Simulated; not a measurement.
# Se2SbRb, PBE: a self-consistent calculation at fixed positions

Program: an electronic-structure code (development build), plane waves with its own PAW datasets. The cell is a known structure type with other elements put in, at an estimated volume. It was generated, and needn't be a real material.

## Input

Lengths are in Å, energies in eV and positions fractional. Keys for the starting density, mixing and convergence are left out.

```yaml
crystal:
  lattice:
    - [2.156545, 3.735243, 0.0]
    - [-2.156545, 3.735243, 0.0]
    - [-2.156545, 1.245078, 7.751952]
  atoms:
    - { symbol: Se, position: [0.2345, 0.531, 0.7035] }
    - { symbol: Se, position: [0.7655, 0.469, 0.2965] }
    - { symbol: Sb, position: [0.5, 0.0, 0.5] }
    - { symbol: Rb, position: [0.0, 0.0, 0.0] }
kpoints:
  mp_grid: { grid: [5, 5, 3], shift: [0.0, 0.0, 0.5] }
magnetization:
  spin_polarized: false
scf:
  occupations: { method: fermi_dirac }
  lower_state_search: "off"
hamiltonian:
  pseudopotentials: { kind: paw }
  xc: pbe
basis:
  ecutwfc: 420
```

## Result

- Free energy: -20692.6391 eV per cell, -5173.1598 eV per atom (its zero depends on the PAW datasets)
- Energy extrapolated to zero smearing: -20692.6357 eV per cell
- Valence electrons: 56
- k-points at the start of the run: 24
- Spin: not polarised

Electrons near each atom are the smooth valence density's integral over a sphere (radii in Å: Se 1.40, Sb 1.40, Rb 1.40). The spheres may overlap, only waves up to 11 Å⁻¹ are summed, and the values aren't ionic charges.

| Atom | Electrons |
|---|---|
| Se 1 | 14.95 |
| Se 2 | 14.95 |
| Sb 3 | 12.76 |
| Rb 4 | 7.46 |

Long-wave Fourier components of the smooth valence density, as the integral over the cell of the density times exp(-iG·r), in electrons:

| h k l | d, Å | Re | Im |
|---|---|---|---|
| 0 0 1 | 7.752 | -14.5 | 0.00 |
| 0 0 2 | 3.876 | -5.13 | 0.00 |
| 0 1 1 | 3.688 | -2.55 | 0.00 |
| 1 0 0 | 3.688 | -2.55 | 0.00 |
| 1 1 0 | 3.688 | -2.55 | 0.00 |
| 1 0 -1 | 3.556 | -8.68 | 0.00 |
| 1 1 1 | 3.556 | -8.68 | 0.00 |
| 0 1 0 | 3.556 | -8.68 | 0.00 |
| 0 1 2 | 3.143 | 34.3 | 0.00 |
| 1 0 1 | 3.143 | 34.3 | 0.00 |
| 1 1 -1 | 3.143 | 34.3 | 0.00 |
| 1 0 -2 | 2.912 | 5.38 | 0.00 |
| 1 1 2 | 2.912 | 5.38 | 0.00 |
| 0 1 -1 | 2.912 | 5.39 | 0.00 |

This state isn't known to be the ground state.
